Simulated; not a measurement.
# AuAgCs2Sb6, PBE with spin-orbit coupling: a self-consistent calculation at fixed positions

Program: an electronic-structure code (development build), plane waves with its own PAW datasets. The cell is a known structure type with other elements put in, at an estimated volume. It was generated, and needn't be a real material.

## Input

Lengths are in Å, energies in eV and positions fractional. Keys for the starting density, mixing and convergence are left out.

```yaml
crystal:
  lattice:
    - [0.0, 7.473893, 0.0]
    - [7.473893, 0.0, 0.0]
    - [3.736947, 3.736947, -5.575038]
  atoms:
    - { symbol: Au, position: [0.0, 0.0, 0.0] }
    - { symbol: Ag, position: [0.5, 0.5, 0.0] }
    - { symbol: Cs, position: [0.75, 0.25, 0.5] }
    - { symbol: Cs, position: [0.25, 0.75, 0.5] }
    - { symbol: Sb, position: [0.285, 0.285, 0.43] }
    - { symbol: Sb, position: [0.715, 0.715, 0.57] }
    - { symbol: Sb, position: [0.22, 0.22, 0.0] }
    - { symbol: Sb, position: [0.22, 0.78, 0.0] }
    - { symbol: Sb, position: [0.78, 0.78, 0.0] }
    - { symbol: Sb, position: [0.78, 0.22, 0.0] }
kpoints:
  mp_grid: { grid: [3, 3, 3], shift: [0.0, 0.0, 0.0] }
magnetization:
  noncollinear: true
  spin_orbit: true
scf:
  occupations: { method: fermi_dirac }
hamiltonian:
  pseudopotentials: { kind: paw_fr }
  xc: pbe
basis:
  ecutwfc: 420
```

## Result

- Free energy: -71044.2608 eV per cell, -7104.4261 eV per atom (its zero depends on the PAW datasets)
- Energy extrapolated to zero smearing: -71044.1436 eV per cell
- Valence electrons: 146
- k-points at the start of the run: 6
- Spin: spinor wavefunctions, with every site's spin moment under 0.01 μB

Electrons near each atom are the smooth valence density's integral over a sphere (radii in Å: Au 1.40, Ag 1.40, Cs 1.40, Sb 1.40). The spheres may overlap, only waves up to 11 Å⁻¹ are summed, and the values aren't ionic charges.

| Atom | Electrons |
|---|---|
| Au 1 | 18.76 |
| Ag 2 | 18.41 |
| Cs 3 | 6.72 |
| Cs 4 | 6.72 |
| Sb 5 | 13.11 |
| Sb 6 | 13.11 |
| Sb 7 | 13.23 |
| Sb 8 | 13.23 |
| Sb 9 | 13.23 |
| Sb 10 | 13.23 |

Long-wave Fourier components of the smooth valence density, as its integral over the cell times exp(-iG·r), in electrons:

| h k l | d, Å | Re | Im |
|---|---|---|---|
| 0 1 0 | 6.208 | 3.71 | 0.00 |
| 0 1 1 | 6.208 | 3.71 | 0.00 |
| 1 0 0 | 6.208 | 3.71 | 0.00 |
| 1 0 1 | 6.208 | 3.71 | 0.00 |
| 0 0 1 | 5.575 | 47.7 | 0.00 |
| 1 1 1 | 5.285 | 46.6 | 0.00 |
| 1 -1 0 | 5.285 | 46.6 | 0.00 |
| 1 1 0 | 3.835 | 19.7 | 0.00 |
| 1 -1 1 | 3.835 | 19.7 | 0.00 |
| 1 -1 -1 | 3.835 | 19.7 | 0.00 |
| 1 1 2 | 3.835 | 19.7 | 0.00 |
| 0 2 1 | 3.737 | 18.8 | 0.00 |
| 2 0 1 | 3.737 | 18.8 | 0.00 |
| 0 1 -1 | 3.328 | 18.1 | 0.00 |

This state isn't known to be the ground state.
